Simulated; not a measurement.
# Ag5Ba2LaS6, a composed functional: a self-consistent calculation at fixed positions

Program: an electronic-structure code (development build), plane waves with its own PAW datasets. The cell is a slab in vacuum. It was generated, and needn't be a real material.

## Input

Lengths are in Å, energies in eV and positions fractional. Keys for the starting density, mixing and convergence are left out.

```yaml
crystal:
  lattice:
    - [4.39702, 0.0, 0.0]
    - [-2.480352, 7.124826, 0.0]
    - [0.0, 0.0, 20.434819]
  atoms:
    - { symbol: Ag, position: [0.984118, 0.14276, 0.502171] }
    - { symbol: Ag, position: [0.968624, 0.020642, 0.236069] }
    - { symbol: Ag, position: [0.986994, 0.021176, 0.096707] }
    - { symbol: Ba, position: [0.227492, 0.548736, 0.25411] }
    - { symbol: Ba, position: [0.710753, 0.601639, 0.47972] }
    - { symbol: La, position: [0.455863, 0.074719, 0.371289] }
    - { symbol: S, position: [0.157587, 0.324828, 0.041466] }
    - { symbol: S, position: [0.824694, 0.719022, 0.152901] }
    - { symbol: S, position: [0.100765, 0.347916, 0.399141] }
    - { symbol: S, position: [0.834121, 0.800882, 0.340905] }
    - { symbol: Ag, position: [0.337785, 0.712439, 0.078281] }
    - { symbol: Ag, position: [0.640098, 0.333908, 0.11678] }
    - { symbol: S, position: [0.371745, 0.932882, 0.501169] }
    - { symbol: S, position: [0.547104, 0.222495, 0.236008] }
kpoints:
  mp_grid: { grid: [4, 3, 1], shift: [0.0, 0.5, 0.0] }
magnetization:
  spin_polarized: false
scf:
  occupations: { method: fermi_dirac, width: 0.0234 }
  lower_state_search: "off"
hamiltonian:
  pseudopotentials: { kind: paw }
  xc: { exchange: r2scan, correlation: pbesol }
basis:
  ecutwfc: 500
```

## Result

- Free energy: -61752.7775 eV per cell, -4410.9127 eV per atom (its zero depends on the PAW datasets)
- Energy extrapolated to zero smearing: -61752.7711 eV per cell
- Valence electrons: 162
- k-points at the start of the run: 7
- Spin: not polarised

Electrons near each atom are the smooth valence density's integral over a sphere (radii in Å: Ag 1.40, Ba 1.40, La 1.40, S 1.32). The spheres may overlap, only waves up to 11 Å⁻¹ are summed, and the values aren't ionic charges.

| Atom | Electrons |
|---|---|
| Ag 1 | 17.97 |
| Ag 2 | 18.03 |
| Ag 3 | 18.05 |
| Ba 4 | 7.32 |
| Ba 5 | 7.31 |
| La 6 | 8.11 |
| S 7 | 5.22 |
| S 8 | 5.37 |
| S 9 | 5.38 |
| S 10 | 5.38 |
| Ag 11 | 17.87 |
| Ag 12 | 17.96 |
| S 13 | 5.34 |
| S 14 | 5.39 |

Long-wave Fourier components of the smooth valence density, as its integral over the cell times exp(-iG·r), in electrons:

| h k l | d, Å | Re | Im |
|---|---|---|---|
| 0 0 1 | 20.435 | 7.51 | -90.1 |
| 0 0 2 | 10.217 | 20.3 | -40.1 |
| 0 1 0 | 7.125 | 27.9 | -15.3 |
| 0 0 3 | 6.812 | -35.9 | -37.1 |
| 0 1 1 | 6.728 | -16.3 | -5.72 |
| 0 1 -1 | 6.728 | -4.65 | 25.1 |
| 0 1 2 | 5.844 | -1.75 | -5.54 |
| 0 1 -2 | 5.844 | -1.44 | -2.53 |
| 0 0 4 | 5.109 | 2.73 | -22.6 |
| 0 1 3 | 4.923 | -7.32 | 20.1 |
| 0 1 -3 | 4.923 | -11.2 | 5.25 |
| 1 -1 0 | 4.246 | 22.6 | 13.8 |
| 1 -1 1 | 4.157 | -3.47 | -18.1 |
| 1 -1 -1 | 4.157 | -4.34 | 9.50 |

This state isn't known to be the ground state.
